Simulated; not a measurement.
# LaB6, r2SCAN: a self-consistent calculation at fixed positions

Program: an electronic-structure code (development build), plane waves with its own PAW datasets. The cell is a known structure type with other elements put in, at an estimated volume. It was generated, and needn't be a real material.

## Input

Lengths are in Å, energies in eV and positions fractional. Keys for the starting density, mixing and convergence are left out.

```yaml
crystal:
  lattice:
    - [4.154603, 0.0, 0.0]
    - [0.0, 4.154603, 0.0]
    - [0.0, 0.0, 4.154603]
  atoms:
    - { symbol: La, position: [0.0, 0.0, 0.0] }
    - { symbol: B, position: [0.5, 0.5, 0.207] }
    - { symbol: B, position: [0.5, 0.5, 0.793] }
    - { symbol: B, position: [0.207, 0.5, 0.5] }
    - { symbol: B, position: [0.793, 0.5, 0.5] }
    - { symbol: B, position: [0.5, 0.207, 0.5] }
    - { symbol: B, position: [0.5, 0.793, 0.5] }
kpoints:
  mp_grid: { grid: [4, 4, 4], shift: [0.5, 0.5, 0.5] }
magnetization:
  spin_polarized: false
scf:
  occupations: { method: methfessel_paxton, width: 0.0104 }
  lower_state_search: "off"
hamiltonian:
  pseudopotentials: { kind: paw }
  xc: r2scan
basis:
  ecutwfc: 500
```

## Result

- Free energy: -7208.2232 eV per cell, -1029.7462 eV per atom (its zero depends on the PAW datasets)
- Energy extrapolated to zero smearing: -7208.2230 eV per cell
- Valence electrons: 29
- k-points at the start of the run: 4
- Spin: not polarised

Electrons near each atom are the smooth valence density's integral over a sphere (radii in Å: La 1.40, B 1.15). The spheres may overlap, only waves up to 11 Å⁻¹ are summed, and the values aren't ionic charges.

| Atom | Electrons |
|---|---|
| La 1 | 8.17 |
| B 2 | 3.66 |
| B 3 | 3.66 |
| B 4 | 3.66 |
| B 5 | 3.66 |
| B 6 | 3.66 |
| B 7 | 3.66 |

Long-wave Fourier components of the smooth valence density, as its integral over the cell times exp(-iG·r), in electrons:

| h k l | d, Å | Re | Im |
|---|---|---|---|
| 0 0 1 | 4.155 | -0.94 | 0.00 |
| 0 1 0 | 4.155 | -0.94 | 0.00 |
| 1 0 0 | 4.155 | -0.94 | 0.00 |
| 0 1 1 | 2.938 | 5.09 | 0.00 |
| 0 1 -1 | 2.938 | 5.09 | 0.00 |
| 1 0 1 | 2.938 | 5.09 | 0.00 |
| 1 0 -1 | 2.938 | 5.09 | 0.00 |
| 1 1 0 | 2.938 | 5.09 | 0.00 |
| 1 -1 0 | 2.938 | 5.09 | 0.00 |
| 1 1 1 | 2.399 | 4.05 | 0.00 |
| 1 1 -1 | 2.399 | 4.05 | 0.00 |
| 1 -1 1 | 2.399 | 4.05 | 0.00 |
| 1 -1 -1 | 2.399 | 4.05 | 0.00 |
| 0 0 2 | 2.077 | 3.03 | 0.00 |

This state isn't known to be the ground state.
